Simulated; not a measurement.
# Ag4Na2, PBE: a self-consistent calculation at fixed positions

Program: an electronic-structure code (development build), plane waves with its own PAW datasets. The cell is strained, with displaced atoms. It was generated, and needn't be a real material.

## Input

Lengths are in Å, energies in eV and positions fractional. Keys for the starting density, mixing and convergence are left out.

```yaml
crystal:
  lattice:
    - [-0.001386, 4.056369, 4.035813]
    - [4.043651, 0.011071, 4.023356]
    - [3.978528, 3.978789, 0.076194]
  atoms:
    - { symbol: Ag, position: [0.56589, 0.608814, 0.629518] }
    - { symbol: Ag, position: [0.070968, 0.631276, 0.660745] }
    - { symbol: Ag, position: [0.605461, 0.657223, 0.144635] }
    - { symbol: Ag, position: [0.57744, 0.111254, 0.605145] }
    - { symbol: Na, position: [0.076079, 0.923032, 0.976091] }
    - { symbol: Na, position: [0.195359, 0.301155, 0.280177] }
kpoints:
  mp_grid: { grid: [4, 4, 4], shift: [0.0, 0.0, 0.5] }
magnetization:
  spin_polarized: false
scf:
  occupations: { method: methfessel_paxton, width: 0.0332 }
  lower_state_search: "off"
hamiltonian:
  pseudopotentials: { kind: paw }
  xc: pbe
basis:
  ecutwfc: 420
```

## Result

- Free energy: -33334.8216 eV per cell, -5555.8036 eV per atom (its zero depends on the PAW datasets)
- Energy extrapolated to zero smearing: -33334.8216 eV per cell
- Valence electrons: 94
- k-points at the start of the run: 32
- Spin: not polarised

Electrons near each atom are the smooth valence density's integral over a sphere (radii in Å: Ag 1.40, Na 1.40). The spheres may overlap, only waves up to 11 Å⁻¹ are summed, and the values aren't ionic charges.

| Atom | Electrons |
|---|---|
| Ag 1 | 18.14 |
| Ag 2 | 18.08 |
| Ag 3 | 18.14 |
| Ag 4 | 18.05 |
| Na 5 | 8.35 |
| Na 6 | 8.30 |

Long-wave Fourier components of the smooth valence density, as its integral over the cell times exp(-iG·r), in electrons:

| h k l | d, Å | Re | Im |
|---|---|---|---|
| 1 0 0 | 4.659 | -17.4 | 5.97 |
| 1 1 1 | 4.657 | -13.8 | -12.3 |
| 0 1 0 | 4.640 | -15.3 | 21.0 |
| 0 0 1 | 4.540 | -15.8 | 15.6 |
| 0 1 1 | 4.011 | -1.67 | 7.39 |
| 1 0 1 | 4.011 | 9.20 | -1.40 |
| 1 1 0 | 3.990 | -4.43 | -0.18 |
| 2 1 1 | 2.861 | 13.6 | -6.85 |
| 1 -1 0 | 2.860 | 8.90 | -1.25 |
| 1 2 1 | 2.852 | 13.8 | -16.6 |
| 1 1 2 | 2.813 | 11.4 | 4.01 |
| 1 0 -1 | 2.806 | 11.9 | -3.07 |
| 0 1 -1 | 2.798 | 12.2 | 6.38 |
| 2 0 1 | 2.440 | -0.38 | 23.7 |

This state isn't known to be the ground state.
